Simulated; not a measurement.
# Y3Ge4Ru2, r2SCAN with spin-orbit coupling: a self-consistent calculation at fixed positions

Program: an electronic-structure code (development build), plane waves with its own PAW datasets. The cell is a known structure type with other elements put in, at an estimated volume. It was generated, and needn't be a real material.

## Input

Lengths are in Å, energies in eV and positions fractional. Keys for the starting density, mixing and convergence are left out.

```yaml
crystal:
  lattice:
    - [0.0, 0.0, 4.308347]
    - [2.682088, -7.663123, 0.0]
    - [5.436059, 0.0, 2.154174]
  atoms:
    - { symbol: "Y", position: [0.621, 0.699, 0.758] }
    - { symbol: "Y", position: [0.379, 0.301, 0.242] }
    - { symbol: Ge, position: [0.878, 0.624, 0.244] }
    - { symbol: Ge, position: [0.122, 0.376, 0.756] }
    - { symbol: Ge, position: [0.261, 0.931, 0.478] }
    - { symbol: Ge, position: [0.739, 0.069, 0.522] }
    - { symbol: Ru, position: [0.315, 0.697, 0.37] }
    - { symbol: Ru, position: [0.685, 0.303, 0.63] }
    - { symbol: "Y", position: [0.0, 0.0, 0.0] }
kpoints:
  mp_grid: { grid: [5, 3, 4], shift: [0.0, 0.5, 0.0] }
magnetization:
  noncollinear: true
  spin_orbit: true
scf:
  occupations: { method: methfessel_paxton, width: 0.0198 }
hamiltonian:
  pseudopotentials: { kind: paw_fr }
  xc: r2scan
basis:
  ecutwfc: 500
```

## Result

- Free energy: -40538.8957 eV per cell, -4504.3217 eV per atom (its zero depends on the PAW datasets)
- Energy extrapolated to zero smearing: -40538.8956 eV per cell
- Valence electrons: 121
- k-points at the start of the run: 31
- Spin: spinor wavefunctions, with every site's spin moment under 0.01 μB

Electrons near each atom are the smooth valence density's integral over a sphere (radii in Å: Y 1.40, Ge 1.40, Ru 1.40). The spheres may overlap, only waves up to 11 Å⁻¹ are summed, and the values aren't ionic charges.

| Atom | Electrons |
|---|---|
| Y 1 | 8.88 |
| Y 2 | 8.88 |
| Ge 3 | 13.28 |
| Ge 4 | 13.28 |
| Ge 5 | 13.70 |
| Ge 6 | 13.70 |
| Ru 7 | 15.50 |
| Ru 8 | 15.50 |
| Y 9 | 8.80 |

Long-wave Fourier components of the smooth valence density, as its integral over the cell times exp(-iG·r), in electrons:

| h k l | d, Å | Re | Im |
|---|---|---|---|
| 0 1 0 | 7.663 | -0.97 | 0.00 |
| 0 0 1 | 5.131 | -32.5 | 0.00 |
| 0 1 1 | 5.116 | 12.9 | 0.00 |
| 1 0 1 | 3.972 | 1.91 | 0.00 |
| 1 0 0 | 3.972 | 1.91 | 0.00 |
| 0 2 0 | 3.832 | -8.27 | 0.00 |
| 0 1 -1 | 3.732 | -28.7 | 0.00 |
| 1 1 1 | 3.727 | -10.1 | 0.00 |
| 1 -1 0 | 3.727 | -10.1 | 0.00 |
| 0 2 1 | 3.714 | -17.4 | 0.00 |
| 1 -1 1 | 3.356 | 8.85 | 0.00 |
| 1 1 0 | 3.356 | 8.85 | 0.00 |
| 1 2 1 | 2.953 | -5.01 | 0.00 |
| 1 -2 0 | 2.953 | -5.01 | 0.00 |

This state isn't known to be the ground state.
